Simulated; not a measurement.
# FeSnCu2S4, PBE with spin-orbit coupling: a self-consistent calculation at fixed positions

Program: an electronic-structure code (development build), plane waves with its own PAW datasets. The cell is strained, with displaced atoms. It was generated, and needn't be a real material.

## Input

Lengths are in Å, energies in eV and positions fractional. Keys for the starting density, mixing and convergence are left out.

```yaml
crystal:
  lattice:
    - [0.019836, 5.428335, 0.029781]
    - [5.510721, 0.019836, 0.101777]
    - [2.665319, 2.694837, -5.332991]
  atoms:
    - { symbol: Fe, position: [0.988587, 0.972452, 0.97568], spin: 4, spin_axis: [0.40737, 0.41188, -0.81511] }
    - { symbol: Sn, position: [0.472465, 0.50376, 0.00259] }
    - { symbol: Cu, position: [0.246765, 0.740092, 0.502412], spin: -1, spin_axis: [0.40737, 0.41188, -0.81511] }
    - { symbol: Cu, position: [0.7374, 0.242637, 0.495266], spin: 1, spin_axis: [0.40737, 0.41188, -0.81511] }
    - { symbol: S, position: [0.374584, 0.364818, 0.729744] }
    - { symbol: S, position: [0.640457, 0.129452, 0.241543] }
    - { symbol: S, position: [0.851259, 0.88267, 0.74619] }
    - { symbol: S, position: [0.085981, 0.590377, 0.283628] }
kpoints:
  mp_grid: { grid: [4, 4, 4], shift: [0.0, 0.0, 0.0] }
magnetization:
  noncollinear: true
  spin_orbit: true
scf:
  occupations: { method: gaussian, width: 0.1191 }
hamiltonian:
  pseudopotentials: { kind: paw_fr }
  xc: pbe
basis:
  ecutwfc: 420
```

## Result

- Free energy: -27368.4573 eV per cell, -3421.0572 eV per atom (its zero depends on the PAW datasets)
- Energy extrapolated to zero smearing: -27368.4506 eV per cell
- Valence electrons: 92
- k-points at the start of the run: 64
- Spin: spinor wavefunctions
- Total spin moment of the cell: about (3.4, 2.0, -0.1) μB

Electrons near each atom are the smooth valence density's integral over a sphere (radii in Å: Fe 1.40, Sn 1.40, Cu 1.40, S 1.32). The spheres may overlap, only waves up to 11 Å⁻¹ are summed, and the values aren't ionic charges. The spin moments are the program's own, under a smooth weight round each atom that overlaps its neighbours', so an atom can show some of a neighbour's spin and they needn't add up to the total.

| Atom | Electrons | Spin moment (x, y, z), μB |
|---|---|---|
| Fe 1 | 15.42 | 2.58, 1.55, -0.11 |
| Sn 2 | 12.41 | 0.01, 0.01, 0.00 |
| Cu 3 | 18.52 | 0.09, 0.05, 0.00 |
| Cu 4 | 18.94 | 0.10, 0.06, 0.00 |
| S 5 | 5.45 | 0.06, 0.04, 0.00 |
| S 6 | 5.42 | 0.08, 0.05, 0.00 |
| S 7 | 5.57 | 0.12, 0.07, -0.01 |
| S 8 | 5.49 | 0.06, 0.04, 0.00 |

Long-wave Fourier components of the smooth valence density, as the integral over the cell of the density times exp(-iG·r), in electrons:

| h k l | d, Å | Re | Im |
|---|---|---|---|
| 0 0 1 | 5.396 | -10.7 | 1.77 |
| 0 1 0 | 4.981 | 2.03 | 1.41 |
| 1 0 0 | 4.870 | 2.49 | 0.63 |
| 0 1 1 | 4.834 | 2.35 | 5.43 |
| 1 0 1 | 4.828 | 4.56 | 1.11 |
| 1 1 1 | 3.880 | -10.5 | 2.19 |
| 1 -1 0 | 3.853 | -9.89 | 1.40 |
| 1 1 0 | 3.201 | 48.2 | 18.6 |
| 1 -1 1 | 3.163 | 49.4 | 13.6 |
| 1 -1 -1 | 3.109 | 49.2 | -12.5 |
| 1 1 2 | 3.101 | 48.7 | -0.44 |
| 0 1 -1 | 3.064 | 5.26 | -0.49 |
| 1 0 -1 | 3.013 | 2.83 | -1.00 |
| 1 0 2 | 2.984 | 0.58 | 3.31 |

This state isn't known to be the ground state.
